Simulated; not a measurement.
# Si2Ag2K, r2SCAN0: a self-consistent calculation at fixed positions

Program: an electronic-structure code (development build), plane waves with its own PAW datasets. The cell is a known structure type with other elements put in, at an estimated volume. It was generated, and needn't be a real material.

## Input

Lengths are in Å, energies in eV and positions fractional. Keys for the starting density, mixing and convergence are left out.

```yaml
crystal:
  lattice:
    - [0.0, 4.421655, 0.0]
    - [4.421655, 0.0, 0.0]
    - [2.210827, 2.210827, -5.289833]
  atoms:
    - { symbol: Si, position: [0.389, 0.389, 0.222] }
    - { symbol: Si, position: [0.611, 0.611, 0.778] }
    - { symbol: Ag, position: [0.75, 0.25, 0.5] }
    - { symbol: Ag, position: [0.25, 0.75, 0.5] }
    - { symbol: K, position: [0.0, 0.0, 0.0] }
kpoints:
  mp_grid: { grid: [3, 3, 2], shift: [0, 0, 0] }
magnetization:
  spin_polarized: false
scf:
  occupations: { method: fermi_dirac }
hamiltonian:
  pseudopotentials: { kind: paw }
  xc: r2scan0
basis:
  ecutwfc: 500
```

## Result

The hybrid ran on the mesh above. Its free energy and density were then corrected to a 5×5×4 mesh, by adding the change that an r2SCAN run showed between the two meshes.

- Free energy: -18025.9994 eV per cell, -3605.1999 eV per atom (its zero depends on the PAW datasets)
- Valence electrons: 55
- k-points at the start of the run: 8
- Spin: not polarised

Electrons near each atom are the smooth valence density's integral over a sphere (radii in Å: Si 1.40, Ag 1.40, K 1.40). The spheres may overlap, only waves up to 11 Å⁻¹ are summed, and the values aren't ionic charges.

| Atom | Electrons |
|---|---|
| Si 1 | 3.25 |
| Si 2 | 3.25 |
| Ag 3 | 18.15 |
| Ag 4 | 18.15 |
| K 5 | 7.92 |

Long-wave Fourier components of the smooth valence density, as its integral over the cell times exp(-iG·r), in electrons:

| h k l | d, Å | Re | Im |
|---|---|---|---|
| 0 0 1 | 5.290 | -24.8 | 0.00 |
| 0 1 0 | 4.080 | 3.25 | 0.00 |
| 0 1 1 | 4.080 | 3.26 | 0.00 |
| 1 0 0 | 4.080 | 3.25 | 0.00 |
| 1 0 1 | 4.080 | 3.26 | 0.00 |
| 1 1 1 | 3.127 | -18.5 | 0.00 |
| 1 -1 0 | 3.127 | -18.5 | 0.00 |
| 0 1 -1 | 2.757 | 5.35 | 0.00 |
| 0 1 2 | 2.757 | 5.35 | 0.00 |
| 1 0 2 | 2.757 | 5.35 | 0.00 |
| 1 0 -1 | 2.757 | 5.35 | 0.00 |
| 1 -1 1 | 2.692 | 28.0 | 0.00 |
| 1 1 0 | 2.692 | 28.0 | 0.00 |
| 1 1 2 | 2.692 | 27.9 | 0.00 |

This state isn't known to be the ground state.
